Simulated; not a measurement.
# ZrInAu2, PBE: a self-consistent calculation at fixed positions

Program: an electronic-structure code (development build), plane waves with its own PAW datasets. The cell is strained, with displaced atoms. It was generated, and needn't be a real material.

## Input

Lengths are in Å, energies in eV and positions fractional. Keys for the starting density, mixing and convergence are left out.

```yaml
crystal:
  lattice:
    - [0.000579, 3.454349, 3.443364]
    - [3.455278, 0.014902, 3.429042]
    - [3.460444, 3.445193, 0.009736]
  atoms:
    - { symbol: Zr, position: [0.475288, 0.45286, 0.541935] }
    - { symbol: In, position: [0.980451, 0.978296, 0.041286] }
    - { symbol: Au, position: [0.267998, 0.240361, 0.218236] }
    - { symbol: Au, position: [0.704267, 0.672455, 0.76299] }
kpoints:
  mp_grid: { grid: [5, 5, 5], shift: [0.0, 0.0, 0.5] }
magnetization:
  spin_polarized: false
scf:
  occupations: { method: fermi_dirac }
  lower_state_search: "off"
hamiltonian:
  pseudopotentials: { kind: paw }
  xc: pbe
basis:
  ecutwfc: 420
```

## Result

- Free energy: -36081.7810 eV per cell, -9020.4452 eV per atom (its zero depends on the PAW datasets)
- Energy extrapolated to zero smearing: -36081.7590 eV per cell
- Valence electrons: 63
- k-points at the start of the run: 63
- Spin: not polarised

Electrons near each atom are the smooth valence density's integral over a sphere (radii in Å: Zr 1.40, In 1.40, Au 1.40). The spheres may overlap, only waves up to 11 Å⁻¹ are summed, and the values aren't ionic charges.

| Atom | Electrons |
|---|---|
| Zr 1 | 9.93 |
| In 2 | 11.49 |
| Au 3 | 17.93 |
| Au 4 | 17.94 |

Long-wave Fourier components of the smooth valence density, as its integral over the cell times exp(-iG·r), in electrons:

| h k l | d, Å | Re | Im |
|---|---|---|---|
| 1 1 1 | 3.986 | 8.74 | 1.72 |
| 1 0 0 | 3.985 | -4.05 | -0.56 |
| 0 0 1 | 3.971 | 5.54 | -0.11 |
| 0 1 0 | 3.963 | -3.96 | -2.61 |
| 0 1 1 | 3.458 | -9.50 | -9.41 |
| 1 0 1 | 3.442 | -10.7 | -5.72 |
| 1 1 0 | 3.431 | -8.15 | -3.32 |
| 1 1 2 | 2.442 | 26.8 | 6.71 |
| 2 1 1 | 2.439 | 24.8 | 10.3 |
| 1 -1 0 | 2.437 | 28.9 | -4.20 |
| 1 0 -1 | 2.437 | 27.4 | 4.55 |
| 1 2 1 | 2.434 | 22.6 | 13.5 |
| 0 1 -1 | 2.422 | 26.3 | 8.37 |
| 1 2 2 | 2.084 | -2.02 | -4.84 |

This state isn't known to be the ground state.
